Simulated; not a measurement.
# BiNaF6, r2SCAN: a self-consistent calculation at fixed positions

Program: an electronic-structure code (development build), plane waves with its own PAW datasets. The cell is strained, with displaced atoms. It was generated, and needn't be a real material.

## Input

Lengths are in Å, energies in eV and positions fractional. Keys for the starting density, mixing and convergence are left out.

```yaml
crystal:
  lattice:
    - [5.456309, -0.00332, -0.003166]
    - [-2.73103, 4.720618, 0.005907]
    - [-0.001008, -3.141354, 5.030633]
  atoms:
    - { symbol: Bi, position: [0.980025, 0.948898, 0.018516] }
    - { symbol: Na, position: [0.448742, 0.985547, 0.489428] }
    - { symbol: F, position: [0.359002, 0.178844, 0.209648] }
    - { symbol: F, position: [0.983546, 0.370771, 0.217372] }
    - { symbol: F, position: [0.799037, 0.78697, 0.215707] }
    - { symbol: F, position: [0.6045, 0.773093, 0.711163] }
    - { symbol: F, position: [0.990114, 0.584637, 0.833075] }
    - { symbol: F, position: [0.190647, 0.162999, 0.734672] }
kpoints:
  mp_grid: { grid: [4, 5, 4], shift: [0.5, 0.0, 0.0] }
magnetization:
  spin_polarized: false
scf:
  occupations: { method: gaussian, width: 0.0989 }
  lower_state_search: "off"
hamiltonian:
  pseudopotentials: { kind: paw }
  xc: r2scan
basis:
  ecutwfc: 500
```

## Result

- Free energy: -18756.1686 eV per cell, -2344.5211 eV per atom (its zero depends on the PAW datasets)
- Energy extrapolated to zero smearing: -18756.1686 eV per cell
- Valence electrons: 66
- k-points at the start of the run: 40
- Spin: not polarised

Electrons near each atom are the smooth valence density's integral over a sphere (radii in Å: Bi 1.40, Na 1.40, F 0.96). The spheres may overlap, only waves up to 11 Å⁻¹ are summed, and the values aren't ionic charges.

| Atom | Electrons |
|---|---|
| Bi 1 | 14.01 |
| Na 2 | 8.17 |
| F 3 | 6.85 |
| F 4 | 6.69 |
| F 5 | 6.85 |
| F 6 | 6.64 |
| F 7 | 6.83 |
| F 8 | 6.64 |

Long-wave Fourier components of the smooth valence density, as the integral over the cell of the density times exp(-iG·r), in electrons:

| h k l | d, Å | Re | Im |
|---|---|---|---|
| 0 0 1 | 5.034 | 8.68 | -2.18 |
| 1 -1 0 | 4.513 | 11.4 | -4.90 |
| 1 0 0 | 4.506 | 11.1 | -1.00 |
| 0 1 -1 | 4.502 | 6.29 | 4.00 |
| 0 1 0 | 4.005 | 15.2 | 3.57 |
| 1 0 -1 | 4.003 | 17.6 | 5.47 |
| 1 -1 1 | 4.003 | 10.2 | -3.71 |
| 1 -1 -1 | 2.952 | 14.3 | -3.25 |
| 1 0 1 | 2.948 | 20.9 | 1.50 |
| 0 1 -2 | 2.945 | 14.6 | 10.4 |
| 2 -1 0 | 2.728 | -2.80 | 1.63 |
| 1 -2 1 | 2.727 | -3.26 | 1.43 |
| 1 1 -1 | 2.724 | 2.67 | 6.84 |
| 0 1 1 | 2.546 | -8.17 | -0.29 |

This state isn't known to be the ground state.
